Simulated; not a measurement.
# Fe2O2Br2, a composed functional: a self-consistent calculation at fixed positions

Program: an electronic-structure code (development build), plane waves with its own PAW datasets. The cell is a known structure type with other elements put in, at an estimated volume. It was generated, and needn't be a real material.

## Input

Lengths are in Å, energies in eV and positions fractional. Keys for the starting density, mixing and convergence are left out.

```yaml
crystal:
  lattice:
    - [3.731775, 0.0, 0.0]
    - [0.0, 3.43615, 0.0]
    - [0.0, 0.0, 8.404623]
  atoms:
    - { symbol: Fe, position: [0.25, 0.75, 0.1108], spin: 4.0 }
    - { symbol: Fe, position: [0.75, 0.25, 0.8892], spin: -4.0 }
    - { symbol: O, position: [0.25, 0.25, 0.945] }
    - { symbol: O, position: [0.75, 0.75, 0.055] }
    - { symbol: Br, position: [0.25, 0.25, 0.328] }
    - { symbol: Br, position: [0.75, 0.75, 0.672] }
kpoints:
  mp_grid: { grid: [5, 5, 2], shift: [0, 0, 0] }
magnetization:
  spin_polarized: true
scf:
  occupations: { method: cold, width: 0.0957 }
hamiltonian:
  pseudopotentials: { kind: paw }
  xc:
    exchange: pbe
    correlation: pbe
    exx: [{ coeff: 0.219, omega: 0.475 }, { coeff: 0.055 }]
basis:
  ecutwfc: 420
```

## Result

- Free energy: -15664.3460 eV per cell, -2610.7243 eV per atom (its zero depends on the PAW datasets)
- Energy extrapolated to zero smearing: -15664.3460 eV per cell
- Valence electrons: 58
- k-points at the start of the run: 18
- Spin: collinear
- Total spin moment of the cell: about 0.0 μB

Electrons near each atom are the smooth valence density's integral over a sphere (radii in Å: Fe 1.40, O 0.95, Br 1.40). The spheres may overlap, only waves up to 11 Å⁻¹ are summed, and the values aren't ionic charges. The spin moments are the program's own, from other spheres that don't overlap.

| Atom | Electrons | Spin moment, μB |
|---|---|---|
| Fe 1 | 15.52 | 3.84 |
| Fe 2 | 15.52 | -3.84 |
| O 3 | 5.75 | -0.07 |
| O 4 | 5.75 | 0.07 |
| Br 5 | 6.13 | 0.20 |
| Br 6 | 6.13 | -0.20 |

Long-wave Fourier components of the smooth valence density, as its integral over the cell times exp(-iG·r), in electrons:

| h k l | d, Å | Re | Im |
|---|---|---|---|
| 0 0 1 | 8.405 | 28.1 | 0.00 |
| 0 0 2 | 4.202 | 7.57 | 0.00 |
| 1 0 1 | 3.411 | -18.1 | 0.00 |
| 1 0 -1 | 3.411 | 18.1 | 0.00 |
| 0 1 1 | 3.181 | 12.2 | 0.00 |
| 0 1 -1 | 3.181 | -12.2 | 0.00 |
| 0 0 3 | 2.801 | -1.30 | 0.00 |
| 1 0 2 | 2.790 | -11.6 | 0.00 |
| 1 0 -2 | 2.790 | 11.6 | 0.00 |
| 0 1 2 | 2.660 | 29.4 | 0.00 |
| 0 1 -2 | 2.660 | -29.4 | 0.00 |
| 1 1 0 | 2.528 | 8.30 | 0.00 |
| 1 -1 0 | 2.528 | -8.30 | 0.00 |
| 1 1 1 | 2.421 | 9.35 | 0.00 |

This state isn't known to be the ground state.
